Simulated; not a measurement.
# HfSi2Te2, BLYP: a self-consistent calculation at fixed positions

Program: an electronic-structure code (development build), plane waves with its own PAW datasets. The cell is a crystal's, with a point defect. It was generated, and needn't be a real material.

## Input

Lengths are in Å, energies in eV and positions fractional. Keys for the starting density, mixing and convergence are left out.

```yaml
crystal:
  lattice:
    - [3.645529, 0.044366, 0.018532]
    - [0.044366, 3.748236, -0.079416]
    - [0.049134, -0.210551, 9.371644]
  atoms:
    - { symbol: Hf, position: [0.492185, 0.996153, 0.783309] }
    - { symbol: Si, position: [0.99687, 0.986257, 0.003872] }
    - { symbol: Si, position: [0.483224, 0.461712, 0.986657] }
    - { symbol: Te, position: [0.984868, 0.451866, 0.651575] }
    - { symbol: Te, position: [0.457313, 0.996692, 0.364388] }
kpoints:
  mp_grid: { grid: [5, 5, 2], shift: [0.0, 0.0, 0.0] }
magnetization:
  spin_polarized: false
scf:
  occupations: { method: fermi_dirac }
hamiltonian:
  pseudopotentials: { kind: paw }
  xc: blyp
basis:
  ecutwfc: 420
```

## Result

- Free energy: -31017.4316 eV per cell, -6203.4863 eV per atom (its zero depends on the PAW datasets)
- Energy extrapolated to zero smearing: -31017.3668 eV per cell
- Valence electrons: 66
- k-points at the start of the run: 26
- Spin: not polarised

Electrons near each atom are the smooth valence density's integral over a sphere (radii in Å: Hf 1.40, Si 1.40, Te 1.40). The spheres may overlap, only waves up to 11 Å⁻¹ are summed, and the values aren't ionic charges.

| Atom | Electrons |
|---|---|
| Hf 1 | 24.16 |
| Si 2 | 3.28 |
| Si 3 | 3.36 |
| Te 4 | 14.29 |
| Te 5 | 13.86 |

Long-wave Fourier components of the smooth valence density, as its integral over the cell times exp(-iG·r), in electrons:

| h k l | d, Å | Re | Im |
|---|---|---|---|
| 0 0 1 | 9.365 | -6.41 | 25.3 |
| 0 0 2 | 4.682 | -20.8 | 9.74 |
| 0 1 0 | 3.745 | 20.1 | -2.93 |
| 1 0 0 | 3.645 | -19.0 | -2.94 |
| 0 1 -1 | 3.531 | 0.61 | -0.73 |
| 0 1 1 | 3.426 | 5.28 | 3.80 |
| 1 0 1 | 3.409 | -5.31 | -1.64 |
| 1 0 -1 | 3.384 | -1.39 | 3.45 |
| 0 0 3 | 3.122 | 9.10 | -16.7 |
| 0 1 -2 | 2.989 | -11.1 | -24.2 |
| 1 0 2 | 2.892 | 17.2 | -23.7 |
| 0 1 2 | 2.864 | -16.4 | 24.1 |
| 1 0 -2 | 2.861 | 9.98 | 24.9 |
| 1 1 0 | 2.644 | -30.1 | -6.40 |

This state isn't known to be the ground state.
